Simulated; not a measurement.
# S6P2Hg2, a composed functional: a self-consistent calculation at fixed positions

Program: an electronic-structure code (development build), plane waves with its own PAW datasets. The cell matches entry 1537461 of the Crystallography Open Database, at 0.972 times its volume per atom.

## Input

Lengths are in Å, energies in eV and positions fractional. Keys for the starting density, mixing and convergence are left out.

```yaml
crystal:
  lattice:
    - [6.192497, 0.0, 0.0]
    - [-3.02118, 5.41685, 0.0]
    - [-1.908759, -1.93881, 6.51272]
  atoms:
    - { symbol: S, position: [0.0761, 0.3345, 0.1901] }
    - { symbol: S, position: [0.9239, 0.6655, 0.8099] }
    - { symbol: S, position: [0.2883, 0.2543, 0.7368] }
    - { symbol: S, position: [0.7117, 0.7457, 0.2632] }
    - { symbol: S, position: [0.5024, 0.1401, 0.2804] }
    - { symbol: S, position: [0.4976, 0.8599, 0.7196] }
    - { symbol: P, position: [0.4546, 0.4375, 0.3312] }
    - { symbol: P, position: [0.5454, 0.5625, 0.6688] }
    - { symbol: Hg, position: [0.8822, 0.2511, 0.661] }
    - { symbol: Hg, position: [0.1178, 0.7489, 0.339] }
kpoints:
  mp_grid: { grid: [2, 2, 2], shift: [0, 0, 0] }
magnetization:
  spin_polarized: false
scf:
  occupations: { method: gaussian, width: 0.1322 }
hamiltonian:
  pseudopotentials: { kind: paw }
  xc: { preset: r2scan0, exx: 0.338 }
basis:
  ecutwfc: 500
```

## Result

The hybrid ran on the mesh above. Its free energy and density were then corrected to a 4×4×3 mesh, by adding the change that an r2SCAN run showed between the two meshes.

- Free energy: -34601.9988 eV per cell, -3460.1999 eV per atom (its zero depends on the PAW datasets)
- Valence electrons: 86
- k-points at the start of the run: 8
- Spin: not polarised

Electrons near each atom are the smooth valence density's integral over a sphere (radii in Å: S 1.32, P 1.39, Hg 1.40). The spheres may overlap, only waves up to 11 Å⁻¹ are summed, and the values aren't ionic charges.

| Atom | Electrons |
|---|---|
| S 1 | 5.48 |
| S 2 | 5.48 |
| S 3 | 5.51 |
| S 4 | 5.51 |
| S 5 | 5.48 |
| S 6 | 5.48 |
| P 7 | 5.57 |
| P 8 | 5.57 |
| Hg 9 | 18.56 |
| Hg 10 | 18.56 |

Long-wave Fourier components of the smooth valence density, as the integral over the cell of the density times exp(-iG·r), in electrons:

| h k l | d, Å | Re | Im |
|---|---|---|---|
| 0 0 1 | 6.513 | -21.7 | 0.00 |
| 1 -1 0 | 5.316 | -13.5 | 0.00 |
| 0 1 0 | 5.192 | -5.59 | 0.00 |
| 1 0 0 | 5.020 | 15.0 | 0.00 |
| 1 0 -1 | 4.969 | 10.4 | 0.00 |
| 0 1 -1 | 4.778 | -20.3 | 0.00 |
| 1 -1 -1 | 4.341 | 25.4 | 0.00 |
| 1 -1 1 | 3.927 | -7.68 | 0.00 |
| 0 1 1 | 3.591 | 18.7 | 0.00 |
| 1 0 1 | 3.409 | -18.7 | 0.00 |
| 1 0 -2 | 3.362 | -18.1 | 0.00 |
| 0 0 2 | 3.256 | -29.0 | 0.00 |
| 0 1 -2 | 3.200 | 25.8 | 0.00 |
| 1 1 -1 | 3.129 | -29.4 | 0.00 |

This state isn't known to be the ground state.
